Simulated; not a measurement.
# VF3K, r2SCANh: a self-consistent calculation at fixed positions

Program: an electronic-structure code (development build), plane waves with its own PAW datasets. The cell is strained, with displaced atoms. It was generated, and needn't be a real material.

## Input

Lengths are in Å, energies in eV and positions fractional. Keys for the starting density, mixing and convergence are left out.

```yaml
crystal:
  lattice:
    - [4.075523, 0.037874, 0.10527]
    - [0.037874, 4.162541, -0.06511]
    - [0.10527, -0.06511, 3.960134]
  atoms:
    - { symbol: V, position: [0.539646, 0.475977, 0.501671], spin: 2.0 }
    - { symbol: F, position: [0.491507, 0.521601, 0.95356] }
    - { symbol: F, position: [0.985554, 0.505639, 0.490665] }
    - { symbol: F, position: [0.487866, 0.006324, 0.483036] }
    - { symbol: K, position: [0.042622, 0.984332, 0.002612] }
kpoints:
  mp_grid: { grid: [3, 3, 3], shift: [0, 0, 0] }
magnetization:
  spin_polarized: true
scf:
  occupations: { method: fermi_dirac }
hamiltonian:
  pseudopotentials: { kind: paw }
  xc: r2scanh
basis:
  ecutwfc: 500
```

## Result

The hybrid ran on the mesh above. Its free energy and density were then corrected to a 5×4×5 mesh, by adding the change that an r2SCAN run showed between the two meshes.

- Free energy: -6893.7411 eV per cell, -1378.7482 eV per atom (its zero depends on the PAW datasets)
- Valence electrons: 43
- k-points at the start of the run: 14
- Spin: collinear
- Total spin moment of the cell: about 3.0 μB

Electrons near each atom are the smooth valence density's integral over a sphere (radii in Å: V 1.40, F 0.96, K 1.40). The spheres may overlap, only waves up to 11 Å⁻¹ are summed, and the values aren't ionic charges. The spin moments are the program's own, from other spheres that don't overlap.

| Atom | Electrons | Spin moment, μB |
|---|---|---|
| V 1 | 13.04 | 1.99 |
| F 2 | 6.84 | 0.04 |
| F 3 | 6.83 | 0.04 |
| F 4 | 6.79 | 0.03 |
| K 5 | 7.85 | 0.00 |

Long-wave Fourier components of the smooth valence density, as its integral over the cell times exp(-iG·r), in electrons:

| h k l | d, Å | Re | Im |
|---|---|---|---|
| 0 1 0 | 4.160 | -9.76 | -0.06 |
| 1 0 0 | 4.071 | -9.78 | 0.53 |
| 0 0 1 | 3.954 | -10.0 | 0.75 |
| 1 1 0 | 2.939 | 7.67 | -2.61 |
| 1 0 1 | 2.914 | 7.53 | -5.19 |
| 0 1 -1 | 2.914 | 8.10 | 4.47 |
| 1 -1 0 | 2.881 | 6.63 | -5.25 |
| 0 1 1 | 2.820 | 7.46 | 0.47 |
| 1 0 -1 | 2.764 | 7.11 | -2.13 |
| 1 -1 1 | 2.398 | 10.8 | 5.57 |
| 1 1 1 | 2.376 | 10.9 | 2.27 |
| 1 1 -1 | 2.342 | 10.6 | -2.04 |
| 1 -1 -1 | 2.265 | 10.8 | 1.24 |
| 0 2 0 | 2.080 | 21.4 | 0.69 |

This state isn't known to be the ground state. A hybrid can settle in a wrong state on a partly filled d or f shell, so these values are doubtful.
